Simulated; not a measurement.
# Na2Li2Sn8, r2SCAN: a self-consistent calculation at fixed positions

Program: an electronic-structure code (development build), plane waves with its own PAW datasets. The cell is a known structure type with other elements put in, then strained and with its atoms displaced. It was generated, and needn't be a real material.

## Input

Lengths are in Å, energies in eV and positions fractional. Keys for the starting density, mixing and convergence are left out.

```yaml
crystal:
  lattice:
    - [0.077415, 6.509468, 0.047829]
    - [6.592329, 0.077415, -0.026726]
    - [3.357875, 3.252274, -5.679559]
  atoms:
    - { symbol: Na, position: [0.263766, 0.244236, 0.508052] }
    - { symbol: Na, position: [0.756076, 0.754239, 0.495309] }
    - { symbol: Li, position: [0.984496, 0.985981, 0.031184] }
    - { symbol: Li, position: [0.509892, 0.494381, 0.015291] }
    - { symbol: Sn, position: [0.713433, 0.54226, 0.253809] }
    - { symbol: Sn, position: [0.509458, 0.027756, 0.251629] }
    - { symbol: Sn, position: [0.043481, 0.202577, 0.259029] }
    - { symbol: Sn, position: [0.186178, 0.694723, 0.287965] }
    - { symbol: Sn, position: [0.788718, 0.278687, 0.727419] }
    - { symbol: Sn, position: [0.973974, 0.77489, 0.73677] }
    - { symbol: Sn, position: [0.482446, 0.959089, 0.730841] }
    - { symbol: Sn, position: [0.278972, 0.465963, 0.737932] }
kpoints:
  mp_grid: { grid: [3, 3, 3], shift: [0.0, 0.0, 0.0] }
magnetization:
  spin_polarized: false
scf:
  occupations: { method: fermi_dirac }
  lower_state_search: "off"
hamiltonian:
  pseudopotentials: { kind: paw }
  xc: r2scan
basis:
  ecutwfc: 500
```

## Result

- Free energy: -51693.3963 eV per cell, -4307.7830 eV per atom (its zero depends on the PAW datasets)
- Energy extrapolated to zero smearing: -51693.3274 eV per cell
- Valence electrons: 136
- k-points at the start of the run: 14
- Spin: not polarised

Electrons near each atom are the smooth valence density's integral over a sphere (radii in Å: Na 1.40, Li 1.40, Sn 1.40). The spheres may overlap, only waves up to 11 Å⁻¹ are summed, and the values aren't ionic charges.

| Atom | Electrons |
|---|---|
| Na 1 | 8.78 |
| Na 2 | 8.81 |
| Li 3 | 2.90 |
| Li 4 | 2.91 |
| Sn 5 | 12.29 |
| Sn 6 | 12.30 |
| Sn 7 | 12.29 |
| Sn 8 | 12.32 |
| Sn 9 | 12.28 |
| Sn 10 | 12.32 |
| Sn 11 | 12.28 |
| Sn 12 | 12.30 |

Long-wave Fourier components of the smooth valence density, as its integral over the cell times exp(-iG·r), in electrons:

| h k l | d, Å | Re | Im |
|---|---|---|---|
| 0 1 1 | 5.724 | 0.64 | -1.86 |
| 0 0 1 | 5.689 | -19.9 | -0.50 |
| 1 0 0 | 5.685 | 1.71 | -0.95 |
| 0 1 0 | 5.683 | -0.21 | 1.54 |
| 1 0 1 | 5.614 | -2.19 | 1.07 |
| 1 1 1 | 4.687 | -7.26 | -0.63 |
| 1 -1 0 | 4.577 | -4.43 | -1.50 |
| 1 1 0 | 3.626 | -13.1 | 2.50 |
| 1 1 2 | 3.609 | -6.74 | 2.25 |
| 1 -1 -1 | 3.595 | -2.67 | 3.97 |
| 1 -1 1 | 3.538 | -9.87 | -2.96 |
| 0 1 2 | 3.299 | -4.10 | -2.49 |
| 1 0 -1 | 3.298 | 0.14 | 2.34 |
| 0 2 1 | 3.295 | -11.8 | -2.74 |

This state isn't known to be the ground state.
